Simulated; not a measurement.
# Co2YbSn, PBE0: a self-consistent calculation at fixed positions

Program: an electronic-structure code (development build), plane waves with its own PAW datasets. The cell is a known structure type with other elements put in, then strained and with its atoms displaced. It was generated, and needn't be a real material.

## Input

Lengths are in Å, energies in eV and positions fractional. Keys for the starting density, mixing and convergence are left out.

```yaml
crystal:
  lattice:
    - [-0.010128, 3.110495, 3.101241]
    - [3.104232, -0.013931, 3.105043]
    - [3.108382, 3.118448, -0.018081]
  atoms:
    - { symbol: Co, position: [0.247957, 0.238939, 0.25361] }
    - { symbol: Co, position: [0.747633, 0.786771, 0.705713] }
    - { symbol: Yb, position: [0.460864, 0.533307, 0.537836] }
    - { symbol: Sn, position: [0.974258, 0.016986, 0.021521] }
kpoints:
  mp_grid: { grid: [3, 3, 3], shift: [0, 0, 0] }
magnetization:
  spin_polarized: false
scf:
  occupations: { method: fermi_dirac, width: 0.0621 }
hamiltonian:
  pseudopotentials: { kind: paw }
  xc: pbe0
basis:
  ecutwfc: 420
```

## Result

The hybrid ran on the mesh above. Its free energy and density were then corrected to a 5×5×5 mesh, by adding the change that a PBE run showed between the two meshes.

- Free energy: -30065.9904 eV per cell, -7516.4976 eV per atom (its zero depends on the PAW datasets)
- Valence electrons: 72
- k-points at the start of the run: 14
- Spin: not polarised

Electrons near each atom are the smooth valence density's integral over a sphere (radii in Å: Co 1.39, Yb 1.40, Sn 1.40). The spheres may overlap, only waves up to 11 Å⁻¹ are summed, and the values aren't ionic charges.

| Atom | Electrons |
|---|---|
| Co 1 | 16.82 |
| Co 2 | 16.85 |
| Yb 3 | 22.60 |
| Sn 4 | 12.50 |

Long-wave Fourier components of the smooth valence density, as its integral over the cell times exp(-iG·r), in electrons:

| h k l | d, Å | Re | Im |
|---|---|---|---|
| 0 0 1 | 3.608 | -12.6 | 2.51 |
| 0 1 0 | 3.602 | -4.36 | 2.46 |
| 1 0 0 | 3.596 | -8.44 | -2.93 |
| 1 1 1 | 3.581 | -8.46 | 2.89 |
| 1 0 1 | 3.121 | 0.07 | -3.26 |
| 1 1 0 | 3.112 | -0.15 | 2.81 |
| 0 1 1 | 3.111 | -2.35 | -10.6 |
| 0 1 -1 | 2.212 | 38.5 | -3.59 |
| 1 -1 0 | 2.206 | 37.9 | 9.28 |
| 1 0 -1 | 2.205 | 37.7 | 5.49 |
| 1 1 2 | 2.201 | 37.8 | -2.97 |
| 2 1 1 | 2.196 | 39.6 | 2.61 |
| 1 2 1 | 2.195 | 38.2 | -6.71 |
| 1 -1 1 | 1.885 | -11.4 | -2.96 |

This state isn't known to be the ground state.
